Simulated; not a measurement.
# V2F6, r2SCAN +U: a self-consistent calculation at fixed positions

Program: an electronic-structure code (development build), plane waves with its own PAW datasets. The cell is a known structure type with other elements put in, at an estimated volume. It was generated, and needn't be a real material.

## Input

Lengths are in Å, energies in eV and positions fractional. Keys for the starting density, mixing and convergence are left out.

```yaml
crystal:
  lattice:
    - [2.44833945, 4.24064692, 0.0]
    - [-2.44833945, 4.24064692, 0.0]
    - [0.0, -2.82709761, 4.1250356]
  atoms:
    - { symbol: V, position: [0.0, 0.0, 0.0], spin: 2.0 }
    - { symbol: F, position: [0.1752, 0.3241, 0.249] }
    - { symbol: F, position: [0.7497, 0.1752, 0.249] }
    - { symbol: F, position: [0.3241, 0.7497, 0.249] }
    - { symbol: F, position: [0.8248, 0.6759, 0.751] }
    - { symbol: F, position: [0.2503, 0.8248, 0.751] }
    - { symbol: F, position: [0.6759, 0.2503, 0.751] }
    - { symbol: V, position: [0.5, 0.5, 0.5], spin: -2.0 }
kpoints:
  mp_grid: { grid: [5, 5, 4], shift: [0.5, 0.5, 0.5] }
magnetization:
  spin_polarized: true
scf:
  occupations: { method: fermi_dirac }
hamiltonian:
  pseudopotentials: { kind: paw }
  xc: r2scan
  hubbard:
    projectors: all-electron-ortho-atomic
    sites: [{ species: V, l: d, u: 6.62, j: 0.77 }]
basis:
  ecutwfc: 500
```

## Result

- Free energy: -10693.1353 eV per cell, -1336.6419 eV per atom (its zero depends on the PAW datasets)
- Energy extrapolated to zero smearing: -10693.1353 eV per cell
- Valence electrons: 68
- k-points at the start of the run: 50
- Spin: collinear
- Total spin moment of the cell: about 0.0 μB

Electrons near each atom are the smooth valence density's integral over a sphere (radii in Å: V 1.40, F 0.96). The spheres may overlap, only waves up to 11 Å⁻¹ are summed, and the values aren't ionic charges. The spin moments are the program's own, from other spheres that don't overlap.

| Atom | Electrons | Spin moment, μB |
|---|---|---|
| V 1 | 14.84 | 1.41 |
| F 2 | 6.94 | 0.00 |
| F 3 | 6.94 | 0.00 |
| F 4 | 6.94 | 0.00 |
| F 5 | 6.94 | 0.00 |
| F 6 | 6.94 | 0.00 |
| F 7 | 6.94 | 0.00 |
| V 8 | 14.74 | -1.42 |

Long-wave Fourier components of the smooth valence density, as its integral over the cell times exp(-iG·r), in electrons:

| h k l | d, Å | Re | Im |
|---|---|---|---|
| 0 0 1 | 4.125 | 0.24 | 0.00 |
| 0 1 0 | 4.012 | 0.03 | 0.00 |
| 1 0 0 | 4.012 | 0.03 | 0.00 |
| 1 1 -1 | 4.012 | 0.03 | 0.00 |
| 0 1 -1 | 3.498 | 27.2 | 0.00 |
| 1 0 -1 | 3.498 | 27.2 | 0.00 |
| 1 1 0 | 3.498 | 27.2 | 0.00 |
| 0 1 1 | 2.499 | 6.63 | 0.00 |
| 1 0 1 | 2.499 | 6.63 | 0.00 |
| 1 1 -2 | 2.499 | 6.63 | 0.00 |
| 1 -1 0 | 2.448 | 2.35 | 0.00 |
| 1 2 -1 | 2.448 | 2.35 | 0.00 |
| 2 1 -1 | 2.448 | 2.35 | 0.00 |
| 0 1 -2 | 2.138 | 0.07 | 0.00 |

This state isn't known to be the ground state.
